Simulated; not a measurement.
# GeAg2S4Cd, PBEsol: a self-consistent calculation at fixed positions

Program: an electronic-structure code (development build), plane waves with its own PAW datasets. The cell is a known structure type with other elements put in, then strained and with its atoms displaced. It was generated, and needn't be a real material.

## Input

Lengths are in Å, energies in eV and positions fractional. Keys for the starting density, mixing and convergence are left out.

```yaml
crystal:
  lattice:
    - [-0.11639, 5.5417, 0.044252]
    - [5.673202, -0.11639, -0.065129]
    - [2.841025, 2.670109, -5.311947]
  atoms:
    - { symbol: Ge, position: [0.473091, 0.516822, 0.01614] }
    - { symbol: Ag, position: [0.261862, 0.705028, 0.530147] }
    - { symbol: Ag, position: [0.777113, 0.249794, 0.496829] }
    - { symbol: S, position: [0.383773, 0.383654, 0.730269] }
    - { symbol: S, position: [0.616277, 0.156963, 0.273971] }
    - { symbol: S, position: [0.837024, 0.827891, 0.771961] }
    - { symbol: S, position: [0.13306, 0.610894, 0.232371] }
    - { symbol: Cd, position: [0.996425, 0.011633, 0.98516] }
kpoints:
  mp_grid: { grid: [4, 4, 4], shift: [0.0, 0.0, 0.0] }
magnetization:
  spin_polarized: false
scf:
  occupations: { method: fermi_dirac }
  lower_state_search: "off"
hamiltonian:
  pseudopotentials: { kind: paw }
  xc: pbesol
basis:
  ecutwfc: 420
```

## Result

- Free energy: -31022.3179 eV per cell, -3877.7897 eV per atom (its zero depends on the PAW datasets)
- Energy extrapolated to zero smearing: -31022.3149 eV per cell
- Valence electrons: 96
- k-points at the start of the run: 36
- Spin: not polarised

Electrons near each atom are the smooth valence density's integral over a sphere (radii in Å: Ge 1.40, Ag 1.40, S 1.32, Cd 1.40). The spheres may overlap, only waves up to 11 Å⁻¹ are summed, and the values aren't ionic charges.

| Atom | Electrons |
|---|---|
| Ge 1 | 13.28 |
| Ag 2 | 18.41 |
| Ag 3 | 18.50 |
| S 4 | 5.72 |
| S 5 | 5.45 |
| S 6 | 5.54 |
| S 7 | 5.63 |
| Cd 8 | 18.86 |

Long-wave Fourier components of the smooth valence density, as its integral over the cell times exp(-iG·r), in electrons:

| h k l | d, Å | Re | Im |
|---|---|---|---|
| 0 0 1 | 5.300 | -3.50 | 3.16 |
| 0 1 1 | 5.047 | 4.71 | 4.35 |
| 0 1 0 | 4.952 | -1.52 | -0.57 |
| 1 0 0 | 4.939 | 5.44 | -1.30 |
| 1 0 1 | 4.878 | 7.22 | 0.21 |
| 1 -1 0 | 4.045 | -2.44 | 11.6 |
| 1 1 1 | 3.882 | -2.93 | 0.14 |
| 1 -1 -1 | 3.259 | 49.9 | -12.7 |
| 1 -1 1 | 3.174 | 47.5 | 6.83 |
| 1 1 2 | 3.139 | 49.7 | -14.2 |
| 1 1 0 | 3.124 | 48.1 | 11.1 |
| 0 1 2 | 3.030 | 7.36 | 6.05 |
| 1 0 -1 | 2.999 | 2.05 | -2.92 |
| 0 1 -1 | 2.968 | 10.7 | 0.38 |

This state isn't known to be the ground state.
